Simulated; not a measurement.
# O6MoBa2Er, PBE: a self-consistent calculation at fixed positions

Program: an electronic-structure code (development build), plane waves with its own PAW datasets. The cell is a known structure type with other elements put in, at an estimated volume. It was generated, and needn't be a real material.

## Input

Lengths are in Å, energies in eV and positions fractional. Keys for the starting density, mixing and convergence are left out.

```yaml
crystal:
  lattice:
    - [0.0, 4.16466, 4.16466]
    - [4.16466, 0.0, 4.16466]
    - [4.16466, 4.16466, 0.0]
  atoms:
    - { symbol: O, position: [0.718, 0.282, 0.282] }
    - { symbol: O, position: [0.282, 0.718, 0.282] }
    - { symbol: O, position: [0.282, 0.718, 0.718] }
    - { symbol: O, position: [0.718, 0.282, 0.718] }
    - { symbol: O, position: [0.282, 0.282, 0.718] }
    - { symbol: O, position: [0.718, 0.718, 0.282] }
    - { symbol: Mo, position: [0.5, 0.5, 0.5] }
    - { symbol: Ba, position: [0.25, 0.25, 0.25] }
    - { symbol: Ba, position: [0.75, 0.75, 0.75] }
    - { symbol: Er, position: [0.0, 0.0, 0.0] }
kpoints:
  mp_grid: { grid: [4, 4, 4], shift: [0.0, 0.0, 0.0] }
magnetization:
  spin_polarized: false
scf:
  occupations: { method: fermi_dirac }
  lower_state_search: "off"
hamiltonian:
  pseudopotentials: { kind: paw }
  xc: pbe
basis:
  ecutwfc: 420
```

## Result

- Free energy: -32356.3560 eV per cell, -3235.6356 eV per atom (its zero depends on the PAW datasets)
- Energy extrapolated to zero smearing: -32356.0554 eV per cell
- Valence electrons: 92
- k-points at the start of the run: 8
- Spin: not polarised

Electrons near each atom are the smooth valence density's integral over a sphere (radii in Å: O 0.95, Mo 1.40, Ba 1.40, Er 1.40). The spheres may overlap, only waves up to 11 Å⁻¹ are summed, and the values aren't ionic charges.

| Atom | Electrons |
|---|---|
| O 1 | 5.80 |
| O 2 | 5.80 |
| O 3 | 5.80 |
| O 4 | 5.80 |
| O 5 | 5.80 |
| O 6 | 5.80 |
| Mo 7 | 15.11 |
| Ba 8 | 7.37 |
| Ba 9 | 7.37 |
| Er 10 | 20.17 |

Long-wave Fourier components of the smooth valence density, as its integral over the cell times exp(-iG·r), in electrons:

| h k l | d, Å | Re | Im |
|---|---|---|---|
| 0 0 1 | 4.809 | 1.08 | 0.00 |
| 0 1 0 | 4.809 | 1.08 | 0.00 |
| 1 0 0 | 4.809 | 1.08 | 0.00 |
| 1 1 1 | 4.809 | 1.08 | 0.00 |
| 0 1 1 | 4.165 | 27.5 | 0.00 |
| 1 0 1 | 4.165 | 27.5 | 0.00 |
| 1 1 0 | 4.165 | 27.5 | 0.00 |
| 0 1 -1 | 2.945 | 20.9 | 0.00 |
| 1 0 -1 | 2.945 | 20.9 | 0.00 |
| 1 1 2 | 2.945 | 20.9 | 0.00 |
| 1 -1 0 | 2.945 | 20.9 | 0.00 |
| 1 2 1 | 2.945 | 20.9 | 0.00 |
| 2 1 1 | 2.945 | 20.9 | 0.00 |
| 0 1 2 | 2.511 | 8.06 | 0.00 |

This state isn't known to be the ground state.
